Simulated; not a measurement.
# Ba2Si2Zn, PBE: a self-consistent calculation at fixed positions

Program: an electronic-structure code (development build), plane waves with its own PAW datasets. The cell is a crystal's, with a point defect. It was generated, and needn't be a real material.

## Input

Lengths are in Å, energies in eV and positions fractional. Keys for the starting density, mixing and convergence are left out.

```yaml
crystal:
  lattice:
    - [2.177379, 4.041934, 0.008244]
    - [-2.016053, 3.948792, -0.053093]
    - [0.135383, -0.057153, 9.368292]
  atoms:
    - { symbol: Ba, position: [0.000368, 0.019533, 0.000246] }
    - { symbol: Ba, position: [0.077332, 0.962365, 0.510561] }
    - { symbol: Si, position: [0.370941, 0.312617, 0.224333] }
    - { symbol: Si, position: [0.657049, 0.640083, 0.71027] }
    - { symbol: Zn, position: [0.646862, 0.645469, 0.258858] }
kpoints:
  mp_grid: { grid: [5, 5, 2], shift: [0.5, 0.0, 0.0] }
magnetization:
  spin_polarized: false
scf:
  occupations: { method: fermi_dirac }
  lower_state_search: "off"
hamiltonian:
  pseudopotentials: { kind: paw }
  xc: pbe
basis:
  ecutwfc: 420
```

## Result

- Free energy: -16489.6460 eV per cell, -3297.9292 eV per atom (its zero depends on the PAW datasets)
- Energy extrapolated to zero smearing: -16489.5835 eV per cell
- Valence electrons: 40
- k-points at the start of the run: 26
- Spin: not polarised

Electrons near each atom are the smooth valence density's integral over a sphere (radii in Å: Ba 1.40, Si 1.40, Zn 1.40). The spheres may overlap, only waves up to 11 Å⁻¹ are summed, and the values aren't ionic charges.

| Atom | Electrons |
|---|---|
| Ba 1 | 7.37 |
| Ba 2 | 7.44 |
| Si 3 | 3.22 |
| Si 4 | 2.94 |
| Zn 5 | 11.27 |

Long-wave Fourier components of the smooth valence density, as its integral over the cell times exp(-iG·r), in electrons:

| h k l | d, Å | Re | Im |
|---|---|---|---|
| 0 0 1 | 9.365 | -0.96 | -10.9 |
| 0 0 2 | 4.682 | -2.52 | -1.69 |
| 1 1 0 | 3.992 | 6.23 | -11.3 |
| 1 0 0 | 3.777 | 1.12 | 5.39 |
| 1 1 -1 | 3.689 | 5.91 | -1.17 |
| 1 1 1 | 3.656 | -5.43 | 4.71 |
| 0 1 0 | 3.646 | 1.70 | 7.54 |
| 1 0 1 | 3.528 | 5.81 | 7.03 |
| 1 0 -1 | 3.478 | -4.18 | -4.89 |
| 0 1 -1 | 3.434 | -3.98 | -7.87 |
| 0 1 1 | 3.362 | 5.16 | 2.91 |
| 0 0 3 | 3.122 | 1.62 | 9.38 |
| 1 1 -2 | 3.057 | 9.14 | 7.10 |
| 1 1 2 | 3.019 | 10.3 | 6.34 |

This state isn't known to be the ground state.
